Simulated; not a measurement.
# Ni2Si6P8, PBE: a self-consistent calculation at fixed positions

Program: an electronic-structure code (development build), plane waves with its own PAW datasets. The cell is a slab in vacuum. It was generated, and needn't be a real material.

## Input

Lengths are in Å, energies in eV and positions fractional. Keys for the starting density, mixing and convergence are left out.

```yaml
crystal:
  lattice:
    - [4.869243, 0.0, 0.0]
    - [2.20097, 5.859882, 0.0]
    - [0.0, 0.0, 25.71783752]
  atoms:
    - { symbol: Ni, position: [0.961416, 0.007542, 0.3305099] }
    - { symbol: Ni, position: [0.276811, 0.563697, 0.51331093] }
    - { symbol: Si, position: [0.639521, 0.782352, 0.41276609] }
    - { symbol: Si, position: [0.844743, 0.367214, 0.6031396] }
    - { symbol: P, position: [0.363884, 0.853959, 0.49269521] }
    - { symbol: P, position: [0.567293, 0.456754, 0.6694901] }
    - { symbol: P, position: [0.008429, 0.4606, 0.45392383] }
    - { symbol: P, position: [0.267003, 0.055129, 0.63083731] }
    - { symbol: P, position: [0.726822, 0.050278, 0.39900787] }
    - { symbol: P, position: [0.982046, 0.650807, 0.57055649] }
    - { symbol: P, position: [0.385132, 0.723953, 0.35348742] }
    - { symbol: P, position: [0.66448, 0.241592, 0.53450355] }
    - { symbol: Si, position: [0.932168, 0.169451, 0.46721443] }
    - { symbol: Si, position: [0.185645, 0.756558, 0.641462] }
    - { symbol: Si, position: [0.334862, 0.372553, 0.37900886] }
    - { symbol: Si, position: [0.61886, 0.917236, 0.55677032] }
kpoints:
  mp_grid: { grid: [4, 3, 1], shift: [0.5, 0.0, 0.0] }
magnetization:
  spin_polarized: false
scf:
  occupations: { method: gaussian, width: 0.0551 }
  lower_state_search: "off"
hamiltonian:
  pseudopotentials: { kind: paw }
  xc: pbe
efield:
  axis: 3
  dipole_correction: true
basis:
  ecutwfc: 420
```

## Result

- Free energy: -21534.1986 eV per cell, -1345.8874 eV per atom (its zero depends on the PAW datasets)
- Energy extrapolated to zero smearing: -21534.1889 eV per cell
- Valence electrons: 100
- k-points at the start of the run: 6
- Spin: not polarised

Electrons near each atom are the smooth valence density's integral over a sphere (radii in Å: Ni 1.38, Si 1.40, P 1.39). The spheres may overlap, only waves up to 11 Å⁻¹ are summed, and the values aren't ionic charges.

| Atom | Electrons |
|---|---|
| Ni 1 | 17.54 |
| Ni 2 | 18.41 |
| Si 3 | 4.15 |
| Si 4 | 3.76 |
| P 5 | 5.00 |
| P 6 | 4.56 |
| P 7 | 4.92 |
| P 8 | 4.66 |
| P 9 | 5.40 |
| P 10 | 5.45 |
| P 11 | 4.69 |
| P 12 | 5.08 |
| Si 13 | 4.03 |
| Si 14 | 3.62 |
| Si 15 | 3.19 |
| Si 16 | 4.01 |

Long-wave Fourier components of the smooth valence density, as its integral over the cell times exp(-iG·r), in electrons:

| h k l | d, Å | Re | Im |
|---|---|---|---|
| 0 0 1 | 25.718 | -77.5 | -10.3 |
| 0 0 2 | 12.859 | 29.6 | 8.66 |
| 0 0 3 | 8.573 | 4.47 | 4.58 |
| 0 0 4 | 6.429 | -4.15 | -17.2 |
| 0 1 0 | 5.860 | 1.28 | 7.76 |
| 0 1 1 | 5.713 | 6.31 | -24.3 |
| 0 1 -1 | 5.713 | 5.29 | 10.1 |
| 0 1 2 | 5.332 | -19.6 | 23.3 |
| 0 1 -2 | 5.332 | -20.2 | -12.1 |
| 0 0 5 | 5.144 | -16.9 | 17.6 |
| 0 1 3 | 4.838 | 24.6 | -6.99 |
| 0 1 -3 | 4.838 | 29.1 | -1.52 |
| 1 0 0 | 4.558 | 8.82 | -10.1 |
| 1 0 1 | 4.488 | 1.25 | -1.07 |

This state isn't known to be the ground state.
